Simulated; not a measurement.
# Pt7Cu, PBE: a self-consistent calculation at fixed positions

Program: an electronic-structure code (development build), plane waves with its own PAW datasets. The cell is strained, with displaced atoms. It was generated, and needn't be a real material.

## Input

Lengths are in Å, energies in eV and positions fractional. Keys for the starting density, mixing and convergence are left out.

```yaml
crystal:
  lattice:
    - [0.072641, 3.735112, 3.830047]
    - [3.934422, 0.03951, 3.863178]
    - [3.989896, 3.823717, -0.015964]
  atoms:
    - { symbol: Pt, position: [0.455109, 0.534866, 0.494659] }
    - { symbol: Pt, position: [0.459346, 0.012919, 0.998819] }
    - { symbol: Pt, position: [0.485624, 0.056462, 0.488555] }
    - { symbol: Pt, position: [0.956417, 0.481102, 0.521951] }
    - { symbol: Pt, position: [0.987587, 0.520937, 0.053424] }
    - { symbol: Pt, position: [0.532443, 0.445653, 0.027665] }
    - { symbol: Pt, position: [0.977927, 0.977524, 0.485874] }
    - { symbol: Cu, position: [0.006031, 0.006289, 0.987303] }
kpoints:
  mp_grid: { grid: [4, 4, 4], shift: [0.5, 0.5, 0.5] }
magnetization:
  spin_polarized: false
scf:
  occupations: { method: gaussian, width: 0.0469 }
  lower_state_search: "off"
hamiltonian:
  pseudopotentials: { kind: paw }
  xc: pbe
basis:
  ecutwfc: 420
```

## Result

- Free energy: -94283.4288 eV per cell, -11785.4286 eV per atom (its zero depends on the PAW datasets)
- Energy extrapolated to zero smearing: -94283.4233 eV per cell
- Valence electrons: 145
- k-points at the start of the run: 32
- Spin: not polarised

Electrons near each atom are the smooth valence density's integral over a sphere (radii in Å: Pt 1.40, Cu 1.40). The spheres may overlap, only waves up to 11 Å⁻¹ are summed, and the values aren't ionic charges.

| Atom | Electrons |
|---|---|
| Pt 1 | 17.33 |
| Pt 2 | 17.22 |
| Pt 3 | 17.46 |
| Pt 4 | 17.34 |
| Pt 5 | 17.29 |
| Pt 6 | 17.36 |
| Pt 7 | 17.33 |
| Cu 8 | 18.98 |

Long-wave Fourier components of the smooth valence density, as its integral over the cell times exp(-iG·r), in electrons:

| h k l | d, Å | Re | Im |
|---|---|---|---|
| 0 0 1 | 4.502 | 1.75 | -6.48 |
| 1 1 1 | 4.475 | 4.10 | -3.26 |
| 0 1 0 | 4.415 | 2.89 | -6.17 |
| 1 0 0 | 4.364 | 3.28 | 0.32 |
| 0 1 1 | 3.924 | 5.11 | 1.41 |
| 1 1 0 | 3.854 | 3.91 | 1.84 |
| 1 0 1 | 3.758 | 3.56 | 0.20 |
| 1 1 2 | 2.760 | 5.45 | 9.55 |
| 1 2 1 | 2.756 | 3.61 | -24.4 |
| 1 0 -1 | 2.743 | 3.94 | -1.64 |
| 0 1 -1 | 2.708 | 5.68 | -5.77 |
| 2 1 1 | 2.673 | 3.22 | 13.6 |
| 1 -1 0 | 2.670 | 3.35 | -11.2 |
| 1 2 2 | 2.375 | 1.03 | 3.46 |

This state isn't known to be the ground state.
